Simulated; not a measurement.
# NF3, revPBE: a self-consistent calculation at fixed positions

Program: an electronic-structure code (development build), plane waves with its own PAW datasets. The system is an isolated atom, molecule or cluster in a periodic box.

## Input

Lengths are in Å, energies in eV and positions fractional. Keys for the starting density, mixing and convergence are left out.

```yaml
crystal:
  lattice:
    - [10.772604, 0.0, 0.0]
    - [0.0, 10.959923, 0.0]
    - [0.0, 0.0, 9.650122]
  atoms:
    - { symbol: "N", position: [0.482587702, 0.497926797, 0.533828108] }
    - { symbol: F, position: [0.426484298, 0.592356065, 0.482226619] }
    - { symbol: F, position: [0.585267764, 0.465788349, 0.462973059] }
    - { symbol: F, position: [0.414732236, 0.407643935, 0.537026941] }
kpoints:
  mp_grid: { grid: [1, 1, 1], shift: [0.0, 0.0, 0.0] }
magnetization:
  spin_polarized: false
scf:
  occupations: { method: fermi_dirac }
  lower_state_search: "off"
hamiltonian:
  pseudopotentials: { kind: paw }
  xc: revpbe
basis:
  ecutwfc: 420
```

## Result

- Free energy: -2807.3222 eV per cell, -701.8306 eV per atom (its zero depends on the PAW datasets)
- Energy extrapolated to zero smearing: -2807.3222 eV per cell
- Valence electrons: 26
- k-points at the start of the run: 1
- Spin: not polarised

Electrons near each atom are the smooth valence density's integral over a sphere (radii in Å: N 1.02, F 0.96). The spheres may overlap, only waves up to 11 Å⁻¹ are summed, and the values aren't ionic charges.

| Atom | Electrons |
|---|---|
| N 1 | 6.58 |
| F 2 | 6.91 |
| F 3 | 6.84 |
| F 4 | 7.03 |

Long-wave Fourier components of the smooth valence density, as its integral over the cell times exp(-iG·r), in electrons:

| h k l | d, Å | Re | Im |
|---|---|---|---|
| 0 1 0 | 10.960 | -22.9 | -1.50 |
| 1 0 0 | 10.773 | -22.6 | -3.51 |
| 0 0 1 | 9.650 | -24.6 | 0.27 |
| 1 1 0 | 7.683 | 20.5 | 3.59 |
| 1 -1 0 | 7.683 | 19.5 | 1.32 |
| 0 1 1 | 7.243 | 22.6 | 1.18 |
| 0 1 -1 | 7.243 | 20.8 | 1.51 |
| 1 0 1 | 7.188 | 22.8 | 3.05 |
| 1 0 -1 | 7.188 | 20.1 | 3.71 |
| 1 1 1 | 6.011 | -21.4 | -3.90 |
| 1 1 -1 | 6.011 | -17.4 | -2.86 |
| 1 -1 1 | 6.011 | -18.8 | -0.35 |
| 1 -1 -1 | 6.011 | -18.0 | -2.37 |
| 0 2 0 | 5.480 | 15.2 | 2.73 |

This state isn't known to be the ground state.
